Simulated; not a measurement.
# F12Br2Ag, r2SCAN: a self-consistent calculation at fixed positions

Program: an electronic-structure code (development build), plane waves with its own PAW datasets. The cell is a known structure type with other elements put in, at an estimated volume. It was generated, and needn't be a real material.

## Input

Lengths are in Å, energies in eV and positions fractional. Keys for the starting density, mixing and convergence are left out.

```yaml
crystal:
  lattice:
    - [5.157933, 0.0, 0.0]
    - [2.32367, 5.001337, 0.0]
    - [0.16491, 2.265962, 8.533908]
  atoms:
    - { symbol: F, position: [0.323, 0.245, 0.223] }
    - { symbol: F, position: [0.677, 0.755, 0.777] }
    - { symbol: F, position: [0.134, 0.789, 0.286] }
    - { symbol: F, position: [0.866, 0.211, 0.714] }
    - { symbol: F, position: [0.682, 0.764, 0.126] }
    - { symbol: F, position: [0.318, 0.236, 0.874] }
    - { symbol: F, position: [0.771, 0.237, 0.37] }
    - { symbol: F, position: [0.229, 0.763, 0.63] }
    - { symbol: Br, position: [0.7261, 0.01872, 0.22639] }
    - { symbol: Br, position: [0.2739, 0.98128, 0.77361] }
    - { symbol: F, position: [0.684, 0.773, 0.427] }
    - { symbol: F, position: [0.316, 0.227, 0.573] }
    - { symbol: F, position: [0.8, 0.25, 0.048] }
    - { symbol: F, position: [0.2, 0.75, 0.952] }
    - { symbol: Ag, position: [0.5, 0.5, 0.5] }
kpoints:
  mp_grid: { grid: [4, 4, 2], shift: [0.5, 0.0, 0.5] }
magnetization:
  spin_polarized: false
scf:
  occupations: { method: fermi_dirac }
  lower_state_search: "off"
hamiltonian:
  pseudopotentials: { kind: paw }
  xc: r2scan
total_charge: -2
basis:
  ecutwfc: 500
```

## Result

- Free energy: -22880.1643 eV per cell, -1525.3443 eV per atom (its zero depends on the PAW datasets)
- Energy extrapolated to zero smearing: -22880.0528 eV per cell
- Valence electrons: 119
- k-points at the start of the run: 16
- Spin: not polarised

Electrons near each atom are the smooth valence density's integral over a sphere (radii in Å: F 0.96, Br 1.40, Ag 1.40). The spheres may overlap, only waves up to 11 Å⁻¹ are summed, and the values aren't ionic charges.

| Atom | Electrons |
|---|---|
| F 1 | 6.67 |
| F 2 | 6.67 |
| F 3 | 6.69 |
| F 4 | 6.69 |
| F 5 | 6.67 |
| F 6 | 6.67 |
| F 7 | 6.72 |
| F 8 | 6.72 |
| Br 9 | 6.67 |
| Br 10 | 6.67 |
| F 11 | 6.72 |
| F 12 | 6.72 |
| F 13 | 6.66 |
| F 14 | 6.66 |
| Ag 15 | 18.22 |

Long-wave Fourier components of the smooth valence density, as its integral over the cell times exp(-iG·r), in electrons:

| h k l | d, Å | Re | Im |
|---|---|---|---|
| 0 0 1 | 8.534 | -15.8 | 0.00 |
| 0 1 0 | 4.834 | 0.43 | 0.00 |
| 0 1 1 | 4.763 | 14.9 | 0.00 |
| 1 0 0 | 4.657 | -18.9 | 0.00 |
| 1 1 0 | 4.439 | 15.4 | 0.00 |
| 0 0 2 | 4.267 | 1.69 | 0.00 |
| 1 0 -1 | 4.260 | 2.38 | 0.00 |
| 1 1 1 | 4.197 | -1.92 | 0.00 |
| 1 0 1 | 3.936 | 27.6 | 0.00 |
| 0 1 -1 | 3.808 | 13.2 | 0.00 |
| 1 1 -1 | 3.722 | -24.6 | 0.00 |
| 0 1 2 | 3.705 | -24.2 | 0.00 |
| 1 1 2 | 3.329 | 14.1 | 0.00 |
| 1 0 -2 | 3.304 | -13.5 | 0.00 |

This state isn't known to be the ground state.
